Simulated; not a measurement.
# Ba2PdO3, a composed functional: a self-consistent calculation at fixed positions

Program: an electronic-structure code (development build), plane waves with its own PAW datasets. The cell matches entry 1000071 of the Crystallography Open Database, at 1.041 times its volume per atom.

## Input

Lengths are in Å, energies in eV and positions fractional. Keys for the starting density, mixing and convergence are left out.

```yaml
crystal:
  lattice:
    - [0.0, 0.0, 3.888311]
    - [0.0, -4.135423, 0.0]
    - [6.758072, 2.067712, -1.944156]
  atoms:
    - { symbol: Ba, position: [0.3539, 0.3539, 0.7078] }
    - { symbol: Ba, position: [0.6461, 0.6461, 0.2922] }
    - { symbol: Pd, position: [0.0, 0.0, 0.0], spin: 1.0 }
    - { symbol: O, position: [0.0, 0.5, 0.0] }
    - { symbol: O, position: [0.1519, 0.1519, 0.3038] }
    - { symbol: O, position: [0.8481, 0.8481, 0.6962] }
kpoints:
  mp_grid: { grid: [3, 3, 2], shift: [0, 0, 0] }
magnetization:
  spin_polarized: true
scf:
  occupations: { method: fermi_dirac, width: 0.0278 }
hamiltonian:
  pseudopotentials: { kind: paw }
  xc: { exchange: pbe, correlation: pbe, exx: { coeff: 0.225 } }
basis:
  ecutwfc: 420
```

## Result

The hybrid ran on the mesh above. Its free energy and density were then corrected to a 5×5×3 mesh, by adding the change that a PBE run showed between the two meshes.

- Free energy: -20586.8848 eV per cell, -3431.1475 eV per atom (its zero depends on the PAW datasets)
- Valence electrons: 56
- k-points at the start of the run: 10
- Spin: collinear, with every site's spin moment under 0.01 μB

Electrons near each atom are the smooth valence density's integral over a sphere (radii in Å: Ba 1.40, Pd 1.40, O 0.95). The spheres may overlap, only waves up to 11 Å⁻¹ are summed, and the values aren't ionic charges.

| Atom | Electrons |
|---|---|
| Ba 1 | 7.38 |
| Ba 2 | 7.38 |
| Pd 3 | 17.48 |
| O 4 | 5.68 |
| O 5 | 5.63 |
| O 6 | 5.63 |

Long-wave Fourier components of the smooth valence density, as its integral over the cell times exp(-iG·r), in electrons:

| h k l | d, Å | Re | Im |
|---|---|---|---|
| 0 0 1 | 6.758 | 14.2 | 0.00 |
| 0 1 0 | 3.954 | 8.32 | 0.00 |
| 0 1 -1 | 3.954 | 8.32 | 0.00 |
| 1 0 0 | 3.737 | 18.5 | 0.00 |
| 1 0 -1 | 3.737 | 18.5 | 0.00 |
| 0 0 2 | 3.379 | 2.43 | 0.00 |
| 0 1 1 | 3.047 | 4.81 | 0.00 |
| 0 1 -2 | 3.047 | 4.81 | 0.00 |
| 1 0 1 | 2.944 | 13.2 | 0.00 |
| 1 0 -2 | 2.944 | 13.2 | 0.00 |
| 1 1 -1 | 2.833 | 21.6 | 0.00 |
| 1 -1 0 | 2.833 | 21.6 | 0.00 |
| 1 1 0 | 2.612 | 1.98 | 0.00 |
| 1 1 -2 | 2.612 | 1.99 | 0.00 |

This state isn't known to be the ground state.
